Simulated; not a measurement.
# HSiGaCa, a composed functional: a self-consistent calculation at fixed positions

Program: an electronic-structure code (development build), plane waves with its own PAW datasets. The cell is strained, with displaced atoms. It was generated, and needn't be a real material.

## Input

Lengths are in Å, energies in eV and positions fractional. Keys for the starting density, mixing and convergence are left out.

```yaml
crystal:
  lattice:
    - [4.026826, -0.005336, 0.002802]
    - [-2.018035, 3.542446, 0.022128]
    - [0.003262, 0.031629, 4.725897]
  atoms:
    - { symbol: H, position: [0.650194, 0.334859, 0.92635] }
    - { symbol: Si, position: [0.340009, 0.670187, 0.436317] }
    - { symbol: Ga, position: [0.662536, 0.324504, 0.568466] }
    - { symbol: Ca, position: [0.004235, 0.008242, 0.992379] }
kpoints:
  mp_grid: { grid: [5, 5, 4], shift: [0.5, 0.0, 0.5] }
magnetization:
  spin_polarized: false
scf:
  occupations: { method: fermi_dirac, width: 0.0628 }
  lower_state_search: "off"
hamiltonian:
  pseudopotentials: { kind: paw }
  xc:
    exchange: { pbe: { weight: 1.0, kappa: 1.045, mu: 0.1451 } }
    correlation: pbesol
basis:
  ecutwfc: 420
```

## Result

- Free energy: -6199.3565 eV per cell, -1549.8391 eV per atom (its zero depends on the PAW datasets)
- Energy extrapolated to zero smearing: -6199.3564 eV per cell
- Valence electrons: 28
- k-points at the start of the run: 50
- Spin: not polarised

Electrons near each atom are the smooth valence density's integral over a sphere (radii in Å: H 0.66, Si 1.40, Ga 1.40, Ca 1.40). The spheres may overlap, only waves up to 11 Å⁻¹ are summed, and the values aren't ionic charges.

| Atom | Electrons |
|---|---|
| H 1 | 0.68 |
| Si 2 | 3.38 |
| Ga 3 | 12.37 |
| Ca 4 | 8.46 |

Long-wave Fourier components of the smooth valence density, as its integral over the cell times exp(-iG·r), in electrons:

| h k l | d, Å | Re | Im |
|---|---|---|---|
| 0 0 1 | 4.726 | -3.96 | 4.36 |
| 0 1 0 | 3.539 | 0.64 | -8.34 |
| 1 -1 0 | 3.504 | -0.01 | -7.48 |
| 1 0 0 | 3.496 | -0.21 | 7.45 |
| 0 1 1 | 2.851 | 13.0 | 4.25 |
| 1 -1 -1 | 2.822 | 5.93 | 7.27 |
| 1 0 1 | 2.821 | 5.87 | -7.41 |
| 0 1 -1 | 2.815 | 5.09 | 6.98 |
| 1 -1 1 | 2.808 | 13.3 | 4.05 |
| 1 0 -1 | 2.800 | 13.1 | -4.14 |
| 0 0 2 | 2.363 | 10.2 | -4.84 |
| 1 -2 0 | 2.038 | 11.1 | -0.25 |
| 1 1 0 | 2.034 | 11.1 | 0.33 |
| 2 -1 0 | 2.013 | 11.0 | 0.07 |

This state isn't known to be the ground state.
